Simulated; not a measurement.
# LaB6, a composed functional: a self-consistent calculation at fixed positions

Program: an electronic-structure code (development build), plane waves with its own PAW datasets. The cell is a slab in vacuum. It was generated, and needn't be a real material.

## Input

Lengths are in Å, energies in eV and positions fractional. Keys for the starting density, mixing and convergence are left out.

```yaml
crystal:
  lattice:
    - [4.237554, 0.0, 0.0]
    - [0.189385, 4.141481, 0.0]
    - [0.0, 0.0, 19.91143276]
  atoms:
    - { symbol: La, position: [0.002581, 0.010051, 0.46834541] }
    - { symbol: B, position: [0.503441, 0.252991, 0.57185054] }
    - { symbol: B, position: [0.490207, 0.536589, 0.51188646] }
    - { symbol: B, position: [0.501301, 0.844896, 0.57108868] }
    - { symbol: B, position: [0.511518, 0.511788, 0.42689043] }
    - { symbol: B, position: [0.20308, 0.539118, 0.57079825] }
    - { symbol: B, position: [0.800502, 0.540408, 0.57310958] }
kpoints:
  mp_grid: { grid: [4, 4, 1], shift: [0.0, 0.0, 0.0] }
magnetization:
  spin_polarized: false
scf:
  occupations: { method: fermi_dirac }
  lower_state_search: "off"
hamiltonian:
  pseudopotentials: { kind: paw }
  xc:
    exchange: { pbe: { weight: 1.0, kappa: 0.814, mu: 0.2508 } }
    correlation: pbe
efield:
  axis: 3
  dipole_correction: true
basis:
  ecutwfc: 420
```

## Result

- Free energy: -7220.2903 eV per cell, -1031.4700 eV per atom (its zero depends on the PAW datasets)
- Energy extrapolated to zero smearing: -7220.2120 eV per cell
- Valence electrons: 29
- k-points at the start of the run: 10
- Spin: not polarised

Electrons near each atom are the smooth valence density's integral over a sphere (radii in Å: La 1.40, B 1.15). The spheres may overlap, only waves up to 11 Å⁻¹ are summed, and the values aren't ionic charges.

| Atom | Electrons |
|---|---|
| La 1 | 8.12 |
| B 2 | 3.34 |
| B 3 | 3.64 |
| B 4 | 3.21 |
| B 5 | 2.51 |
| B 6 | 3.28 |
| B 7 | 3.19 |

Long-wave Fourier components of the smooth valence density, as its integral over the cell times exp(-iG·r), in electrons:

| h k l | d, Å | Re | Im |
|---|---|---|---|
| 0 0 1 | 19.911 | -26.6 | 1.95 |
| 0 0 2 | 9.956 | 20.4 | -3.19 |
| 0 0 3 | 6.637 | -12.3 | 3.29 |
| 0 0 4 | 4.978 | 4.66 | -2.25 |
| 1 0 0 | 4.233 | -0.81 | -0.01 |
| 0 1 0 | 4.141 | -0.77 | 0.84 |
| 1 0 1 | 4.141 | 0.45 | -1.50 |
| 1 0 -1 | 4.141 | 0.38 | 1.59 |
| 0 1 1 | 4.055 | 0.07 | -2.29 |
| 0 1 -1 | 4.055 | 0.69 | 0.75 |
| 0 0 5 | 3.982 | 0.92 | 0.47 |
| 1 0 2 | 3.896 | 0.51 | 2.74 |
| 1 0 -2 | 3.896 | 0.63 | -3.02 |
| 0 1 2 | 3.824 | 1.15 | 3.41 |

This state isn't known to be the ground state.
